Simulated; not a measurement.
# Tl3Tb, BLYP +U with spin-orbit coupling: a self-consistent calculation at fixed positions

Program: an electronic-structure code (development build), plane waves with its own PAW datasets. The cell is a known structure type with other elements put in, then strained and with its atoms displaced. It was generated, and needn't be a real material.

## Input

Lengths are in Å, energies in eV and positions fractional. Keys for the starting density, mixing and convergence are left out.

```yaml
crystal:
  lattice:
    - [4.829812, -0.042455, 0.043567]
    - [-0.042455, 4.826947, 0.028548]
    - [0.043567, 0.028548, 4.805244]
  atoms:
    - { symbol: Tl, position: [0.99344, 0.502463, 0.498347] }
    - { symbol: Tl, position: [0.517506, 0.006419, 0.498746] }
    - { symbol: Tl, position: [0.498649, 0.497024, 0.014936] }
    - { symbol: Tb, position: [0.969499, 0.002986, 0.977078], spin: 6, spin_axis: [0.99992, -0.00879, 0.00902] }
kpoints:
  mp_grid: { grid: [4, 4, 4], shift: [0.0, 0.5, 0.0] }
magnetization:
  noncollinear: true
  spin_orbit: true
scf:
  occupations: { method: fermi_dirac, width: 0.107 }
hamiltonian:
  pseudopotentials: { kind: paw_fr }
  xc: blyp
  hubbard:
    projectors: all-electron-ortho-atomic
    sites: [{ species: Tb, l: f, u_eff: 3.29 }]
basis:
  ecutwfc: 420
```

## Result

- Free energy: -44502.0388 eV per cell, -11125.5097 eV per atom (its zero depends on the PAW datasets)
- Energy extrapolated to zero smearing: -44501.9763 eV per cell
- Valence electrons: 58
- k-points at the start of the run: 64
- Spin: spinor wavefunctions
- Total spin moment of the cell: about (5.8, 0.1, -0.2) μB

Electrons near each atom are the smooth valence density's integral over a sphere (radii in Å: Tl 1.40, Tb 1.40). The spheres may overlap, only waves up to 11 Å⁻¹ are summed, and the values aren't ionic charges. The spin moments are the program's own, under a smooth weight round each atom that overlaps its neighbours', so an atom can show some of a neighbour's spin and they needn't add up to the total.

| Atom | Electrons | Spin moment (x, y, z), μB |
|---|---|---|
| Tl 1 | 11.36 | 0.00, 0.00, 0.00 |
| Tl 2 | 11.37 | 0.00, 0.00, 0.00 |
| Tl 3 | 11.36 | 0.00, 0.00, 0.00 |
| Tb 4 | 16.68 | 5.54, 0.11, -0.17 |

Eigenvalues of the Hubbard occupation matrices (spin and orbital together):

- Tb 4 4f: 0.00 0.00 0.00 0.01 0.01 0.23 1.00 1.00 1.00 1.00 1.00 1.00 1.00 1.00

Long-wave Fourier components of the smooth valence density, as the integral over the cell of the density times exp(-iG·r), in electrons:

| h k l | d, Å | Re | Im |
|---|---|---|---|
| 1 0 0 | 4.829 | 4.89 | 4.30 |
| 0 1 0 | 4.826 | 5.11 | -0.71 |
| 0 0 1 | 4.804 | 4.91 | 1.06 |
| 1 -1 0 | 3.444 | 4.43 | 2.69 |
| 1 0 1 | 3.437 | 3.95 | 3.64 |
| 0 1 1 | 3.426 | 4.60 | 2.38 |
| 0 1 -1 | 3.385 | 4.53 | -2.73 |
| 1 1 0 | 3.384 | 4.54 | 3.35 |
| 1 0 -1 | 3.375 | 4.61 | -1.34 |
| 1 -1 1 | 2.805 | 29.3 | 3.15 |
| 1 1 1 | 2.795 | 29.3 | 2.29 |
| 1 -1 -1 | 2.793 | 29.9 | 1.05 |
| 1 1 -1 | 2.739 | 29.1 | 0.17 |
| 2 0 0 | 2.414 | 24.3 | 2.95 |

This state isn't known to be the ground state. An open f shell has many self-consistent states, and a run often ends in a higher one.
